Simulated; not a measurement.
# Ge4Mg2Y4, BLYP: a self-consistent calculation at fixed positions

Program: an electronic-structure code (development build), plane waves with its own PAW datasets. The cell is disordered. It was generated, and needn't be a real material.

## Input

Lengths are in Å, energies in eV and positions fractional. Keys for the starting density, mixing and convergence are left out.

```yaml
crystal:
  lattice:
    - [5.647271, 0.383469, 0.627673]
    - [-0.688915, 6.063015, -0.524698]
    - [0.417271, 0.771643, 7.043482]
  atoms:
    - { symbol: Ge, position: [0.634625, 0.629371, 0.866167] }
    - { symbol: Ge, position: [0.727799, 0.770836, 0.17272] }
    - { symbol: Ge, position: [0.980192, 0.925623, 0.713379] }
    - { symbol: Ge, position: [0.178012, 0.282303, 0.695107] }
    - { symbol: Mg, position: [0.309317, 0.915458, 0.229971] }
    - { symbol: Mg, position: [0.905403, 0.13713, 0.275537] }
    - { symbol: "Y", position: [0.514491, 0.94836, 0.598959] }
    - { symbol: "Y", position: [0.127756, 0.537106, 0.018773] }
    - { symbol: "Y", position: [0.916855, 0.560695, 0.487694] }
    - { symbol: "Y", position: [0.450096, 0.37642, 0.322205] }
kpoints:
  mp_grid: { grid: [3, 3, 3], shift: [0.5, 0.5, 0.0] }
magnetization:
  spin_polarized: false
scf:
  occupations: { method: gaussian, width: 0.0174 }
  lower_state_search: "off"
hamiltonian:
  pseudopotentials: { kind: paw }
  xc: blyp
basis:
  ecutwfc: 420
```

## Result

- Free energy: -36519.1362 eV per cell, -3651.9136 eV per atom (its zero depends on the PAW datasets)
- Energy extrapolated to zero smearing: -36519.1349 eV per cell
- Valence electrons: 120
- k-points at the start of the run: 14
- Spin: not polarised

Electrons near each atom are the smooth valence density's integral over a sphere (radii in Å: Ge 1.40, Mg 1.40, Y 1.40). The spheres may overlap, only waves up to 11 Å⁻¹ are summed, and the values aren't ionic charges.

| Atom | Electrons |
|---|---|
| Ge 1 | 13.05 |
| Ge 2 | 13.19 |
| Ge 3 | 13.05 |
| Ge 4 | 13.13 |
| Mg 5 | 9.11 |
| Mg 6 | 9.15 |
| Y 7 | 8.94 |
| Y 8 | 8.97 |
| Y 9 | 9.03 |
| Y 10 | 9.02 |

Long-wave Fourier components of the smooth valence density, as its integral over the cell times exp(-iG·r), in electrons:

| h k l | d, Å | Re | Im |
|---|---|---|---|
| 0 0 1 | 6.986 | -4.74 | 0.01 |
| 0 1 0 | 6.113 | 0.39 | 14.7 |
| 1 0 0 | 5.598 | 8.64 | 4.86 |
| 1 0 1 | 4.800 | 2.62 | 13.0 |
| 0 1 1 | 4.661 | -8.35 | 13.4 |
| 0 1 -1 | 4.543 | -11.8 | 16.0 |
| 1 -1 0 | 4.253 | 26.1 | 6.75 |
| 1 0 -1 | 4.035 | -10.2 | -4.26 |
| 1 1 0 | 4.014 | -18.9 | -8.15 |
| 1 -1 1 | 3.836 | 5.75 | 20.2 |
| 1 1 1 | 3.718 | 3.39 | -9.56 |
| 0 0 2 | 3.493 | -29.2 | -10.4 |
| 1 -1 -1 | 3.459 | 7.52 | -8.89 |
| 1 1 -1 | 3.283 | 0.29 | 2.36 |

This state isn't known to be the ground state.
